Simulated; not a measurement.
# Mn2O6Sn2, a composed functional: a self-consistent calculation at fixed positions

Program: an electronic-structure code (development build), plane waves with its own PAW datasets. The cell is a crystal's, with a point defect. It was generated, and needn't be a real material.

## Input

Lengths are in Å, energies in eV and positions fractional. Keys for the starting density, mixing and convergence are left out.

```yaml
crystal:
  lattice:
    - [0.018313, -3.097122, 4.536225]
    - [2.465658, -1.61668, -4.436165]
    - [3.206733, 1.601888, 4.449809]
  atoms:
    - { symbol: Mn, position: [0.618226, 0.381205, 0.091385] }
    - { symbol: Mn, position: [0.409525, 0.626623, 0.886998] }
    - { symbol: O, position: [0.857152, 0.142157, 0.435829] }
    - { symbol: Sn, position: [0.209558, 0.854734, 0.522795] }
    - { symbol: Sn, position: [0.066778, 0.541609, 0.741298] }
    - { symbol: O, position: [0.473819, 0.226543, 0.723862] }
    - { symbol: O, position: [0.790575, 0.962167, 0.739079] }
    - { symbol: O, position: [0.964755, 0.464135, 0.269997] }
    - { symbol: O, position: [0.53718, 0.744879, 0.256505] }
    - { symbol: O, position: [0.269166, 0.053231, 0.232156] }
kpoints:
  mp_grid: { grid: [4, 4, 4], shift: [0.5, 0.5, 0.5] }
magnetization:
  spin_polarized: false
scf:
  occupations: { method: fermi_dirac }
  lower_state_search: "off"
hamiltonian:
  pseudopotentials: { kind: paw }
  xc: { exchange: r2scan, correlation: pbe }
basis:
  ecutwfc: 500
```

## Result

- Free energy: -23275.7154 eV per cell, -2327.5715 eV per atom (its zero depends on the PAW datasets)
- Energy extrapolated to zero smearing: -23275.5651 eV per cell
- Valence electrons: 94
- k-points at the start of the run: 32
- Spin: not polarised

Electrons near each atom are the smooth valence density's integral over a sphere (radii in Å: Mn 1.40, O 0.95, Sn 1.40). The spheres may overlap, only waves up to 11 Å⁻¹ are summed, and the values aren't ionic charges.

| Atom | Electrons |
|---|---|
| Mn 1 | 14.73 |
| Mn 2 | 14.71 |
| O 3 | 5.33 |
| Sn 4 | 13.24 |
| Sn 5 | 13.07 |
| O 6 | 5.67 |
| O 7 | 5.54 |
| O 8 | 5.52 |
| O 9 | 5.77 |
| O 10 | 5.59 |

Long-wave Fourier components of the smooth valence density, as its integral over the cell times exp(-iG·r), in electrons:

| h k l | d, Å | Re | Im |
|---|---|---|---|
| 0 0 1 | 4.764 | 2.56 | 6.37 |
| 1 -1 1 | 4.473 | -1.28 | -2.49 |
| 1 0 0 | 4.458 | -8.40 | -7.26 |
| 0 1 0 | 4.358 | -12.6 | 5.76 |
| 1 0 1 | 3.950 | -11.6 | 10.2 |
| 1 -1 0 | 3.925 | -13.6 | -2.06 |
| 0 1 -1 | 3.835 | -11.9 | 0.61 |
| 1 -1 2 | 2.850 | -22.3 | -5.35 |
| 1 0 -1 | 2.832 | -24.0 | 3.04 |
| 0 1 1 | 2.824 | -24.9 | -6.69 |
| 2 -1 1 | 2.746 | 13.1 | -6.27 |
| 1 1 0 | 2.663 | 16.5 | -1.66 |
| 1 -2 1 | 2.662 | 18.9 | 2.86 |
| 1 0 2 | 2.455 | 1.72 | 0.26 |

This state isn't known to be the ground state.
